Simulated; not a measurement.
# Li2Nd2O4, PBE: a self-consistent calculation at fixed positions

Program: an electronic-structure code (development build), plane waves with its own PAW datasets. The cell is a known structure type with other elements put in, then strained and with its atoms displaced. It was generated, and needn't be a real material.

## Input

Lengths are in Å, energies in eV and positions fractional. Keys for the starting density, mixing and convergence are left out.

```yaml
crystal:
  lattice:
    - [-0.084361, 4.545733, -0.013064]
    - [4.555511, -0.084361, 0.087848]
    - [2.134211, 2.245759, -5.014444]
  atoms:
    - { symbol: Li, position: [0.483773, 0.483842, 0.017441] }
    - { symbol: Li, position: [0.21904, 0.765787, 0.512433] }
    - { symbol: Nd, position: [0.986209, 0.015222, 0.998545] }
    - { symbol: Nd, position: [0.74883, 0.264677, 0.498059] }
    - { symbol: O, position: [0.256996, 0.205016, 0.581031] }
    - { symbol: O, position: [0.932566, 0.505825, 0.031958] }
    - { symbol: O, position: [0.539911, 0.048957, 0.946212] }
    - { symbol: O, position: [0.768464, 0.80747, 0.446336] }
kpoints:
  mp_grid: { grid: [4, 4, 4], shift: [0.0, 0.5, 0.0] }
magnetization:
  spin_polarized: true
scf:
  occupations: { method: gaussian, width: 0.064 }
hamiltonian:
  pseudopotentials: { kind: paw }
  xc: pbe
basis:
  ecutwfc: 420
```

## Result

- Free energy: -17351.5303 eV per cell, -2168.9413 eV per atom (its zero depends on the PAW datasets)
- Energy extrapolated to zero smearing: -17351.5303 eV per cell
- Valence electrons: 58
- k-points at the start of the run: 32
- Spin: collinear
- Total spin moment of the cell: about 6.0 μB

Electrons near each atom are the smooth valence density's integral over a sphere (radii in Å: Li 1.40, Nd 1.40, O 0.95). The spheres may overlap, only waves up to 11 Å⁻¹ are summed, and the values aren't ionic charges. The spin moments are the program's own, from other spheres that don't overlap.

| Atom | Electrons | Spin moment, μB |
|---|---|---|
| Li 1 | 2.78 | 0.00 |
| Li 2 | 2.69 | 0.00 |
| Nd 3 | 12.00 | 2.75 |
| Nd 4 | 11.94 | 2.79 |
| O 5 | 5.77 | -0.03 |
| O 6 | 5.69 | -0.03 |
| O 7 | 5.72 | -0.03 |
| O 8 | 5.71 | -0.04 |

Long-wave Fourier components of the smooth valence density, as its integral over the cell times exp(-iG·r), in electrons:

| h k l | d, Å | Re | Im |
|---|---|---|---|
| 0 0 1 | 5.049 | 0.64 | 1.52 |
| 0 1 0 | 4.211 | 9.53 | -9.66 |
| 1 0 1 | 4.151 | 10.7 | -6.05 |
| 1 0 0 | 4.136 | 7.37 | 11.1 |
| 0 1 1 | 4.089 | 8.37 | 7.36 |
| 1 -1 0 | 3.276 | 0.10 | -2.80 |
| 1 1 1 | 3.157 | -0.02 | -1.09 |
| 1 -1 1 | 2.789 | 0.64 | 0.03 |
| 0 1 -1 | 2.758 | -1.87 | -0.42 |
| 1 0 2 | 2.711 | -1.68 | 4.70 |
| 1 -1 -1 | 2.709 | -0.98 | 0.50 |
| 1 1 0 | 2.706 | -0.41 | 1.50 |
| 1 0 -1 | 2.698 | -0.39 | 0.84 |
| 0 1 2 | 2.657 | -0.03 | -0.04 |

This state isn't known to be the ground state. An open f shell has many self-consistent states, and a run often ends in a higher one.
